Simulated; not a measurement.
# I6PtLa2, LDA: a self-consistent calculation at fixed positions

Program: an electronic-structure code (development build), plane waves with its own PAW datasets. The cell is a known structure type with other elements put in, then strained and with its atoms displaced. It was generated, and needn't be a real material.

## Input

Lengths are in Å, energies in eV and positions fractional. Keys for the starting density, mixing and convergence are left out.

```yaml
crystal:
  lattice:
    - [7.725078, 0.047398, -0.114491]
    - [-3.821492, 6.328282, -0.154351]
    - [-0.092229, -0.196822, 5.665319]
  atoms:
    - { symbol: I, position: [0.133878, 0.845252, 0.268256] }
    - { symbol: I, position: [0.135039, 0.28233, 0.255955] }
    - { symbol: I, position: [0.700999, 0.85119, 0.283656] }
    - { symbol: I, position: [0.856393, 0.161312, 0.752437] }
    - { symbol: I, position: [0.301882, 0.161824, 0.759938] }
    - { symbol: I, position: [0.828832, 0.691183, 0.743186] }
    - { symbol: Pt, position: [0.01525, 0.002079, 0.010371] }
    - { symbol: La, position: [0.328696, 0.668102, 0.733484] }
    - { symbol: La, position: [0.654497, 0.314416, 0.238165] }
kpoints:
  mp_grid: { grid: [3, 3, 3], shift: [0.5, 0.5, 0.5] }
magnetization:
  spin_polarized: false
scf:
  occupations: { method: fermi_dirac }
  lower_state_search: "off"
hamiltonian:
  pseudopotentials: { kind: paw }
  xc: lda
basis:
  ecutwfc: 420
```

## Result

- Free energy: -68532.2878 eV per cell, -7614.6986 eV per atom (its zero depends on the PAW datasets)
- Energy extrapolated to zero smearing: -68532.1576 eV per cell
- Valence electrons: 142
- k-points at the start of the run: 14
- Spin: not polarised

Electrons near each atom are the smooth valence density's integral over a sphere (radii in Å: I 1.40, Pt 1.40, La 1.40). The spheres may overlap, only waves up to 11 Å⁻¹ are summed, and the values aren't ionic charges.

| Atom | Electrons |
|---|---|
| I 1 | 15.38 |
| I 2 | 15.59 |
| I 3 | 15.20 |
| I 4 | 15.24 |
| I 5 | 15.29 |
| I 6 | 15.31 |
| Pt 7 | 18.16 |
| La 8 | 8.07 |
| La 9 | 8.07 |

Long-wave Fourier components of the smooth valence density, as its integral over the cell times exp(-iG·r), in electrons:

| h k l | d, Å | Re | Im |
|---|---|---|---|
| 1 0 0 | 6.628 | 34.2 | 0.65 |
| 1 -1 0 | 6.563 | 35.3 | -0.57 |
| 0 1 0 | 6.340 | 33.0 | -2.35 |
| 0 0 1 | 5.654 | 10.5 | -0.67 |
| 1 0 -1 | 4.438 | 19.1 | 1.05 |
| 0 1 -1 | 4.369 | 5.52 | -0.81 |
| 1 -1 1 | 4.303 | 17.7 | -4.00 |
| 1 -1 -1 | 4.264 | 7.24 | -2.53 |
| 1 0 1 | 4.176 | 6.69 | -6.06 |
| 0 1 1 | 4.085 | 19.1 | -9.90 |
| 2 -1 0 | 3.861 | 2.85 | -0.66 |
| 1 1 0 | 3.725 | 1.97 | -3.28 |
| 1 -2 0 | 3.691 | 2.31 | -0.29 |
| 2 0 0 | 3.314 | -21.4 | -4.35 |

This state isn't known to be the ground state.
